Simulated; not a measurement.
# La2Pd2K2O6, a composed functional: a self-consistent calculation at fixed positions

Program: an electronic-structure code (development build), plane waves with its own PAW datasets. The cell is a slab in vacuum. It was generated, and needn't be a real material.

## Input

Lengths are in Å, energies in eV and positions fractional. Keys for the starting density, mixing and convergence are left out.

```yaml
crystal:
  lattice:
    - [3.971276, 0.0, 0.0]
    - [-1.749322, 6.936772, 0.0]
    - [0.0, 0.0, 23.44082184]
  atoms:
    - { symbol: La, position: [0.789765, 0.471853, 0.52163249] }
    - { symbol: La, position: [0.529477, 0.919602, 0.56702105] }
    - { symbol: Pd, position: [0.194493, 0.238697, 0.61203219] }
    - { symbol: Pd, position: [0.089723, 0.132194, 0.46483938] }
    - { symbol: K, position: [0.423128, 0.779137, 0.39951863] }
    - { symbol: K, position: [0.691613, 0.318473, 0.36261527] }
    - { symbol: O, position: [0.941906, 0.820659, 0.50053544] }
    - { symbol: O, position: [0.339127, 0.554671, 0.58035516] }
    - { symbol: O, position: [0.601782, 0.091458, 0.47404684] }
    - { symbol: O, position: [0.66462, 0.262561, 0.61228002] }
    - { symbol: O, position: [0.192733, 0.387735, 0.45637919] }
    - { symbol: O, position: [0.107826, 0.957798, 0.63738473] }
kpoints:
  mp_grid: { grid: [5, 3, 1], shift: [0.0, 0.0, 0.0] }
magnetization:
  spin_polarized: false
scf:
  occupations: { method: cold, width: 0.0792 }
  lower_state_search: "off"
hamiltonian:
  pseudopotentials: { kind: paw }
  xc: { exchange: { rpbe: 0.49, b88: 0.51 }, correlation: pbe }
efield:
  axis: 3
  dipole_correction: true
basis:
  ecutwfc: 420
```

## Result

- Free energy: -33006.9100 eV per cell, -2750.5758 eV per atom (its zero depends on the PAW datasets)
- Energy extrapolated to zero smearing: -33006.9054 eV per cell
- Valence electrons: 112
- k-points at the start of the run: 8
- Spin: not polarised

Electrons near each atom are the smooth valence density's integral over a sphere (radii in Å: La 1.40, Pd 1.40, K 1.40, O 0.95). The spheres may overlap, only waves up to 11 Å⁻¹ are summed, and the values aren't ionic charges.

| Atom | Electrons |
|---|---|
| La 1 | 8.24 |
| La 2 | 8.21 |
| Pd 3 | 17.52 |
| Pd 4 | 17.92 |
| K 5 | 7.83 |
| K 6 | 7.83 |
| O 7 | 5.58 |
| O 8 | 5.58 |
| O 9 | 5.68 |
| O 10 | 5.67 |
| O 11 | 5.74 |
| O 12 | 5.50 |

Long-wave Fourier components of the smooth valence density, as its integral over the cell times exp(-iG·r), in electrons:

| h k l | d, Å | Re | Im |
|---|---|---|---|
| 0 0 1 | 23.441 | -95.8 | 10.4 |
| 0 0 2 | 11.720 | 56.1 | -15.3 |
| 0 0 3 | 7.814 | -13.9 | 11.4 |
| 0 1 0 | 6.937 | 12.1 | -28.9 |
| 0 1 1 | 6.652 | -5.12 | 26.8 |
| 0 1 -1 | 6.652 | -16.2 | 19.7 |
| 0 1 2 | 5.970 | -0.49 | -12.3 |
| 0 1 -2 | 5.970 | 15.0 | -7.20 |
| 0 0 4 | 5.860 | -12.2 | 0.50 |
| 0 1 3 | 5.188 | 0.36 | -7.43 |
| 0 1 -3 | 5.188 | -8.10 | 0.07 |
| 0 0 5 | 4.688 | 15.8 | -15.1 |
| 0 1 4 | 4.477 | 7.43 | 21.7 |
| 0 1 -4 | 4.477 | -2.80 | -1.87 |

This state isn't known to be the ground state.
